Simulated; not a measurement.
# Tl2In2Se4S, PBE: a self-consistent calculation at fixed positions

Program: an electronic-structure code (development build), plane waves with its own PAW datasets. The cell is a crystal's, with a point defect. It was generated, and needn't be a real material.

## Input

Lengths are in Å, energies in eV and positions fractional. Keys for the starting density, mixing and convergence are left out.

```yaml
crystal:
  lattice:
    - [-0.006762, -0.08507, 7.003803]
    - [4.152116, -4.345788, 3.551038]
    - [4.329071, 4.51598, -3.559524]
  atoms:
    - { symbol: Tl, position: [0.257403, 0.020683, 0.014106] }
    - { symbol: Tl, position: [0.763697, 0.99435, 0.005353] }
    - { symbol: In, position: [0.730239, 0.500961, 0.472632] }
    - { symbol: In, position: [0.265018, 0.472437, 0.501198] }
    - { symbol: Se, position: [0.678817, 0.478502, 0.820442] }
    - { symbol: Se, position: [0.154108, 0.181787, 0.490767] }
    - { symbol: Se, position: [0.33773, 0.494801, 0.177053] }
    - { symbol: Se, position: [0.837078, 0.812484, 0.484913] }
    - { symbol: S, position: [0.409174, 0.411437, 0.874245] }
kpoints:
  mp_grid: { grid: [4, 3, 3], shift: [0.0, 0.5, 0.5] }
magnetization:
  spin_polarized: true
scf:
  occupations: { method: fermi_dirac, width: 0.1185 }
hamiltonian:
  pseudopotentials: { kind: paw }
  xc: pbe
total_charge: -1
basis:
  ecutwfc: 420
```

## Result

- Free energy: -56855.5608 eV per cell, -6317.2845 eV per atom (its zero depends on the PAW datasets)
- Energy extrapolated to zero smearing: -56855.4834 eV per cell
- Valence electrons: 123
- k-points at the start of the run: 19
- Spin: collinear, with every site's spin moment under 0.01 μB

Electrons near each atom are the smooth valence density's integral over a sphere (radii in Å: Tl 1.40, In 1.40, Se 1.40, S 1.32). The spheres may overlap, only waves up to 11 Å⁻¹ are summed, and the values aren't ionic charges.

| Atom | Electrons |
|---|---|
| Tl 1 | 11.15 |
| Tl 2 | 11.23 |
| In 3 | 11.58 |
| In 4 | 11.70 |
| Se 5 | 15.04 |
| Se 6 | 15.09 |
| Se 7 | 15.15 |
| Se 8 | 15.01 |
| S 9 | 5.54 |

Long-wave Fourier components of the smooth valence density, as its integral over the cell times exp(-iG·r), in electrons:

| h k l | d, Å | Re | Im |
|---|---|---|---|
| 0 0 1 | 6.218 | -13.2 | -1.74 |
| 0 1 0 | 5.978 | -21.6 | -7.56 |
| 1 1 -1 | 5.538 | 5.17 | 0.81 |
| 1 0 0 | 5.408 | -3.88 | -1.39 |
| 1 0 -1 | 5.402 | -2.56 | 0.86 |
| 1 1 0 | 5.395 | 0.24 | 4.20 |
| 0 1 -1 | 4.385 | 10.2 | 1.00 |
| 0 1 1 | 4.238 | 16.1 | -4.58 |
| 2 1 -1 | 3.501 | 13.1 | -1.99 |
| 1 1 -2 | 3.480 | -35.8 | -0.35 |
| 1 0 1 | 3.413 | -33.4 | -3.00 |
| 1 0 -2 | 3.409 | 37.1 | -0.55 |
| 1 2 -1 | 3.392 | 28.4 | -1.53 |
| 1 1 1 | 3.374 | 32.2 | 5.41 |

This state isn't known to be the ground state.
